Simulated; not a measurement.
# Y4Ge8Li4, PBE: a self-consistent calculation at fixed positions

Program: an electronic-structure code (development build), plane waves with its own PAW datasets. The cell is a known structure type with other elements put in, then strained and with its atoms displaced. It was generated, and needn't be a real material.

## Input

Lengths are in Å, energies in eV and positions fractional. Keys for the starting density, mixing and convergence are left out.

```yaml
crystal:
  lattice:
    - [-0.077794, 8.768043, -0.010659]
    - [4.157167, -0.036669, 0.0056]
    - [2.029136, 4.375153, -7.747932]
  atoms:
    - { symbol: "Y", position: [0.710164, 0.207356, 0.59065] }
    - { symbol: "Y", position: [0.300969, 0.802442, 0.405472] }
    - { symbol: "Y", position: [0.283053, 0.003175, 0.007446] }
    - { symbol: "Y", position: [0.713571, 0.004631, 0.001819] }
    - { symbol: Ge, position: [0.925324, 0.407967, 0.169097] }
    - { symbol: Ge, position: [0.080227, 0.554935, 0.825858] }
    - { symbol: Ge, position: [0.586056, 0.580941, 0.842373] }
    - { symbol: Ge, position: [0.419819, 0.418196, 0.160895] }
    - { symbol: Ge, position: [0.350028, 0.171497, 0.620615] }
    - { symbol: Ge, position: [0.047246, 0.200848, 0.613693] }
    - { symbol: Ge, position: [0.652066, 0.802443, 0.384823] }
    - { symbol: Ge, position: [0.960653, 0.810329, 0.383368] }
    - { symbol: Li, position: [0.594472, 0.343055, 0.295626] }
    - { symbol: Li, position: [0.109351, 0.335388, 0.315837] }
    - { symbol: Li, position: [0.419732, 0.655911, 0.687078] }
    - { symbol: Li, position: [0.896016, 0.657666, 0.689769] }
kpoints:
  mp_grid: { grid: [3, 5, 3], shift: [0.5, 0.0, 0.0] }
magnetization:
  spin_polarized: false
scf:
  occupations: { method: fermi_dirac }
  lower_state_search: "off"
hamiltonian:
  pseudopotentials: { kind: paw }
  xc: pbe
basis:
  ecutwfc: 420
```

## Result

- Free energy: -50580.3543 eV per cell, -3161.2721 eV per atom (its zero depends on the PAW datasets)
- Energy extrapolated to zero smearing: -50580.2476 eV per cell
- Valence electrons: 168
- k-points at the start of the run: 23
- Spin: not polarised

Electrons near each atom are the smooth valence density's integral over a sphere (radii in Å: Y 1.40, Ge 1.40, Li 1.40). The spheres may overlap, only waves up to 11 Å⁻¹ are summed, and the values aren't ionic charges.

| Atom | Electrons |
|---|---|
| Y 1 | 9.03 |
| Y 2 | 9.06 |
| Y 3 | 8.85 |
| Y 4 | 8.87 |
| Ge 5 | 12.79 |
| Ge 6 | 12.80 |
| Ge 7 | 13.19 |
| Ge 8 | 13.23 |
| Ge 9 | 13.02 |
| Ge 10 | 13.04 |
| Ge 11 | 13.04 |
| Ge 12 | 13.03 |
| Li 13 | 3.44 |
| Li 14 | 3.52 |
| Li 15 | 3.48 |
| Li 16 | 3.49 |

Long-wave Fourier components of the smooth valence density, as its integral over the cell times exp(-iG·r), in electrons:

| h k l | d, Å | Re | Im |
|---|---|---|---|
| 0 0 1 | 7.745 | -13.3 | -0.62 |
| 1 0 1 | 7.638 | -0.88 | 0.67 |
| 1 0 0 | 7.622 | 0.37 | -0.23 |
| 1 0 2 | 4.454 | -18.9 | 1.08 |
| 1 0 -1 | 4.445 | -15.7 | 0.12 |
| 2 0 1 | 4.383 | 22.2 | -1.33 |
| 0 1 0 | 4.017 | -9.80 | -2.43 |
| 0 1 1 | 4.012 | -9.85 | -3.00 |
| 0 0 2 | 3.873 | -4.51 | -1.12 |
| 2 0 2 | 3.819 | 12.3 | -0.63 |
| 2 0 0 | 3.811 | 14.7 | -1.36 |
| 1 -1 0 | 3.782 | 8.41 | 1.50 |
| 1 1 1 | 3.730 | 10.6 | -2.09 |
| 1 -1 1 | 3.403 | -8.02 | -0.16 |

This state isn't known to be the ground state.
